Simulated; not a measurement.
# C2B4Li4, revPBE: a self-consistent calculation at fixed positions

Program: an electronic-structure code (development build), plane waves with its own PAW datasets. The cell is strained, with displaced atoms. It was generated, and needn't be a real material.

## Input

Lengths are in Å, energies in eV and positions fractional. Keys for the starting density, mixing and convergence are left out.

```yaml
crystal:
  lattice:
    - [4.065696, 0.014256, -0.019663]
    - [0.014256, 4.147096, 0.001426]
    - [-0.033757, 0.002448, 7.024584]
  atoms:
    - { symbol: C, position: [0.992453, 0.53794, 0.222136] }
    - { symbol: C, position: [0.50225, 0.009433, 0.75876] }
    - { symbol: B, position: [0.199072, 0.517512, 0.058442] }
    - { symbol: B, position: [0.468188, 0.756445, 0.94239] }
    - { symbol: B, position: [0.722282, 0.486142, 0.040119] }
    - { symbol: B, position: [0.488747, 0.237639, 0.947783] }
    - { symbol: Li, position: [0.00965, 0.000398, 0.500524] }
    - { symbol: Li, position: [0.519592, 0.516104, 0.510078] }
    - { symbol: Li, position: [0.463961, 0.012243, 0.219726] }
    - { symbol: Li, position: [0.021455, 0.488922, 0.78666] }
kpoints:
  mp_grid: { grid: [5, 4, 3], shift: [0.5, 0.5, 0.5] }
magnetization:
  spin_polarized: false
scf:
  occupations: { method: gaussian, width: 0.0244 }
  lower_state_search: "off"
hamiltonian:
  pseudopotentials: { kind: paw }
  xc: revpbe
basis:
  ecutwfc: 420
```

## Result

- Free energy: -1947.0634 eV per cell, -194.7063 eV per atom (its zero depends on the PAW datasets)
- Energy extrapolated to zero smearing: -1947.0628 eV per cell
- Valence electrons: 32
- k-points at the start of the run: 30
- Spin: not polarised

Electrons near each atom are the smooth valence density's integral over a sphere (radii in Å: C 1.06, B 1.15, Li 1.40). The spheres may overlap, only waves up to 11 Å⁻¹ are summed, and the values aren't ionic charges.

| Atom | Electrons |
|---|---|
| C 1 | 3.87 |
| C 2 | 3.68 |
| B 3 | 3.66 |
| B 4 | 3.33 |
| B 5 | 3.51 |
| B 6 | 3.43 |
| Li 7 | 2.49 |
| Li 8 | 2.43 |
| Li 9 | 2.82 |
| Li 10 | 2.99 |

Long-wave Fourier components of the smooth valence density, as its integral over the cell times exp(-iG·r), in electrons:

| h k l | d, Å | Re | Im |
|---|---|---|---|
| 0 0 1 | 7.024 | 6.70 | 0.40 |
| 0 1 0 | 4.147 | -3.66 | 0.49 |
| 1 0 0 | 4.066 | -3.49 | -0.90 |
| 0 1 1 | 3.572 | -2.79 | 2.43 |
| 0 1 -1 | 3.570 | -4.36 | -2.73 |
| 1 0 -1 | 3.534 | -2.51 | 2.53 |
| 0 0 2 | 3.512 | 0.40 | -0.62 |
| 1 0 1 | 3.504 | -2.69 | -3.55 |
| 1 1 0 | 2.913 | -4.42 | 0.01 |
| 1 -1 0 | 2.893 | -5.12 | -1.22 |
| 1 1 -1 | 2.697 | -4.44 | 0.44 |
| 1 1 1 | 2.685 | -4.29 | 0.67 |
| 1 -1 -1 | 2.682 | -3.89 | -0.22 |
| 0 1 2 | 2.681 | -1.78 | 0.73 |

This state isn't known to be the ground state.
